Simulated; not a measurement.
# F6TiRb2K, PBE: a self-consistent calculation at fixed positions

Program: an electronic-structure code (development build), plane waves with its own PAW datasets. The cell is strained, with displaced atoms. It was generated, and needn't be a real material.

## Input

Lengths are in Å, energies in eV and positions fractional. Keys for the starting density, mixing and convergence are left out.

```yaml
crystal:
  lattice:
    - [0.118759, 4.246161, 4.538752]
    - [4.302073, 0.077777, 4.579734]
    - [4.360423, 4.345493, 0.019427]
  atoms:
    - { symbol: F, position: [0.791875, 0.185506, 0.2572], spin: 0.6 }
    - { symbol: F, position: [0.213564, 0.775822, 0.214982], spin: 0.6 }
    - { symbol: F, position: [0.240589, 0.770651, 0.75586], spin: 0.6 }
    - { symbol: F, position: [0.777932, 0.190592, 0.777461], spin: 0.6 }
    - { symbol: F, position: [0.209271, 0.173241, 0.811717], spin: 0.6 }
    - { symbol: F, position: [0.761082, 0.733581, 0.208701], spin: 0.6 }
    - { symbol: Ti, position: [0.980819, 0.962162, 0.059431], spin: -1.13 }
    - { symbol: Rb, position: [0.281866, 0.251329, 0.220034], spin: 0.6 }
    - { symbol: Rb, position: [0.723549, 0.772834, 0.784654], spin: 0.6 }
    - { symbol: K, position: [0.506576, 0.440415, 0.525061], spin: 0.6 }
kpoints:
  mp_grid: { grid: [4, 4, 4], shift: [0.0, 0.0, 0.5] }
magnetization:
  spin_polarized: true
scf:
  occupations: { method: fermi_dirac, width: 0.0842 }
  lower_state_search: "off"
hamiltonian:
  pseudopotentials: { kind: paw }
  xc: pbe
basis:
  ecutwfc: 420
```

## Result

- Free energy: -15433.9310 eV per cell, -1543.3931 eV per atom (its zero depends on the PAW datasets)
- Valence electrons: 81
- Spin: collinear
- Total spin moment of the cell: about -1.0 μB

Electrons near each atom are the smooth valence density's integral over a sphere (radii in Å: F 0.96, Ti 1.40, Rb 1.40, K 1.40). The spheres may overlap, only waves up to 11 Å⁻¹ are summed, and the values aren't ionic charges. The spin moments are the program's own, from other spheres that don't overlap.

| Atom | Electrons | Spin moment, μB |
|---|---|---|
| F 1 | 6.79 | -0.02 |
| F 2 | 6.84 | 0.00 |
| F 3 | 6.70 | 0.00 |
| F 4 | 6.73 | 0.00 |
| F 5 | 6.72 | -0.01 |
| F 6 | 6.71 | -0.01 |
| Ti 7 | 12.44 | -0.56 |
| Rb 8 | 7.46 | 0.00 |
| Rb 9 | 7.48 | 0.00 |
| K 10 | 8.07 | 0.00 |

Long-wave Fourier components of the smooth valence density, as the integral over the cell of the density times exp(-iG·r), in electrons:

| h k l | d, Å | Re | Im |
|---|---|---|---|
| 1 1 1 | 5.113 | 4.83 | -0.70 |
| 0 0 1 | 5.084 | 11.3 | -2.39 |
| 0 1 0 | 4.984 | 12.8 | 1.15 |
| 1 0 0 | 4.923 | 6.86 | 1.53 |
| 1 1 0 | 4.549 | 17.1 | 4.11 |
| 0 1 1 | 4.269 | 16.4 | 4.54 |
| 1 0 1 | 4.254 | 16.6 | -5.11 |
| 1 2 1 | 3.135 | 11.6 | -2.06 |
| 0 1 -1 | 3.115 | 10.7 | 4.08 |
| 2 1 1 | 3.099 | 11.8 | -7.19 |
| 1 0 -1 | 3.092 | 10.0 | 3.25 |
| 1 1 2 | 3.078 | 9.12 | -2.35 |
| 1 -1 0 | 2.953 | 10.9 | -1.40 |
| 2 2 1 | 2.727 | 1.91 | -2.22 |

This state isn't known to be the ground state.
